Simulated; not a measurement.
# Cs2Br6In, PBE: a self-consistent calculation at fixed positions

Program: an electronic-structure code (development build), plane waves with its own PAW datasets. The cell is a known structure type with other elements put in, then strained and with its atoms displaced. It was generated, and needn't be a real material.

## Input

Lengths are in Å, energies in eV and positions fractional. Keys for the starting density, mixing and convergence are left out.

```yaml
crystal:
  lattice:
    - [-0.125999, 5.478322, 5.351887]
    - [5.356674, -0.071956, 5.297844]
    - [5.391727, 5.459332, -0.107008]
  atoms:
    - { symbol: Cs, position: [0.244534, 0.251939, 0.247384] }
    - { symbol: Cs, position: [0.744267, 0.744735, 0.760965] }
    - { symbol: Br, position: [0.756252, 0.236191, 0.235861] }
    - { symbol: Br, position: [0.246663, 0.759748, 0.23103] }
    - { symbol: Br, position: [0.236563, 0.761227, 0.759955] }
    - { symbol: Br, position: [0.753061, 0.226287, 0.76507] }
    - { symbol: Br, position: [0.248625, 0.241511, 0.749283] }
    - { symbol: Br, position: [0.755508, 0.755788, 0.246562] }
    - { symbol: In, position: [0.011068, 0.003575, 0.997433] }
kpoints:
  mp_grid: { grid: [3, 3, 3], shift: [0.5, 0.5, 0.0] }
magnetization:
  spin_polarized: false
scf:
  occupations: { method: fermi_dirac }
  lower_state_search: "off"
hamiltonian:
  pseudopotentials: { kind: paw }
  xc: pbe
basis:
  ecutwfc: 420
```

## Result

- Free energy: -33648.7970 eV per cell, -3738.7552 eV per atom (its zero depends on the PAW datasets)
- Energy extrapolated to zero smearing: -33648.6615 eV per cell
- Valence electrons: 73
- k-points at the start of the run: 14
- Spin: not polarised

Electrons near each atom are the smooth valence density's integral over a sphere (radii in Å: Cs 1.40, Br 1.40, In 1.40). The spheres may overlap, only waves up to 11 Å⁻¹ are summed, and the values aren't ionic charges.

| Atom | Electrons |
|---|---|
| Cs 1 | 6.68 |
| Cs 2 | 6.68 |
| Br 3 | 6.06 |
| Br 4 | 6.07 |
| Br 5 | 6.05 |
| Br 6 | 6.03 |
| Br 7 | 6.07 |
| Br 8 | 6.02 |
| In 9 | 11.49 |

Long-wave Fourier components of the smooth valence density, as its integral over the cell times exp(-iG·r), in electrons:

| h k l | d, Å | Re | Im |
|---|---|---|---|
| 1 0 0 | 6.357 | 12.3 | -0.76 |
| 0 0 1 | 6.329 | 13.9 | 0.20 |
| 0 1 0 | 6.271 | 13.4 | -0.18 |
| 1 1 1 | 6.163 | 12.7 | -0.76 |
| 1 0 1 | 5.504 | 9.13 | -0.43 |
| 0 1 1 | 5.435 | 9.18 | 0.74 |
| 1 1 0 | 5.376 | 8.97 | -0.68 |
| 1 -1 0 | 3.900 | 9.81 | -0.15 |
| 1 0 -1 | 3.881 | 9.64 | -0.18 |
| 0 1 -1 | 3.866 | 9.77 | -0.28 |
| 1 1 2 | 3.835 | 9.71 | -1.45 |
| 2 1 1 | 3.827 | 9.42 | -0.73 |
| 1 2 1 | 3.766 | 9.47 | -0.37 |
| 1 -1 1 | 3.323 | 7.65 | -0.17 |

This state isn't known to be the ground state.
